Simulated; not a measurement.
# Pb3Sr, r2SCAN with spin-orbit coupling: a self-consistent calculation at fixed positions

Program: an electronic-structure code (development build), plane waves with its own PAW datasets. The cell is a crystal's, with a point defect. It was generated, and needn't be a real material.

## Input

Lengths are in Å, energies in eV and positions fractional. Keys for the starting density, mixing and convergence are left out.

```yaml
crystal:
  lattice:
    - [5.089501, 0.052434, -0.024767]
    - [0.052434, 5.129956, 0.081256]
    - [-0.025061, 0.082222, 5.052003]
  atoms:
    - { symbol: Pb, position: [0.004769, 0.016609, 0.985119] }
    - { symbol: Sr, position: [0.502428, 0.485505, 0.005324] }
    - { symbol: Pb, position: [0.988629, 0.521231, 0.473989] }
    - { symbol: Pb, position: [0.496251, 0.985686, 0.510615] }
kpoints:
  mp_grid: { grid: [4, 4, 4], shift: [0.5, 0.0, 0.0] }
magnetization:
  noncollinear: true
  spin_orbit: true
scf:
  occupations: { method: fermi_dirac }
hamiltonian:
  pseudopotentials: { kind: paw_fr }
  xc: r2scan
basis:
  ecutwfc: 500
```

## Result

- Free energy: -39215.0538 eV per cell, -9803.7634 eV per atom (its zero depends on the PAW datasets)
- Energy extrapolated to zero smearing: -39215.0159 eV per cell
- Valence electrons: 52
- k-points at the start of the run: 32
- Spin: spinor wavefunctions, with every site's spin moment under 0.01 μB

Electrons near each atom are the smooth valence density's integral over a sphere (radii in Å: Pb 1.40, Sr 1.40). The spheres may overlap, only waves up to 11 Å⁻¹ are summed, and the values aren't ionic charges.

| Atom | Electrons |
|---|---|
| Pb 1 | 12.03 |
| Sr 2 | 8.01 |
| Pb 3 | 12.04 |
| Pb 4 | 12.03 |

Long-wave Fourier components of the smooth valence density, as the integral over the cell of the density times exp(-iG·r), in electrons:

| h k l | d, Å | Re | Im |
|---|---|---|---|
| 0 1 0 | 5.127 | 3.84 | 0.66 |
| 1 0 0 | 5.088 | 3.80 | 0.30 |
| 0 0 1 | 5.050 | -3.69 | -0.27 |
| 0 1 1 | 3.657 | 3.43 | -0.36 |
| 1 1 0 | 3.650 | -3.44 | -1.24 |
| 1 0 -1 | 3.603 | 3.33 | 0.43 |
| 1 -1 0 | 3.575 | -3.25 | -1.14 |
| 1 0 1 | 3.566 | 3.61 | -1.60 |
| 0 1 -1 | 3.541 | 2.97 | -6.34 |
| 1 1 1 | 2.980 | 26.8 | 0.99 |
| 1 -1 -1 | 2.959 | 26.6 | -0.16 |
| 1 1 -1 | 2.936 | 25.9 | -1.49 |
| 1 -1 1 | 2.878 | 25.1 | 2.21 |
| 0 2 0 | 2.564 | 21.9 | -1.18 |

This state isn't known to be the ground state.
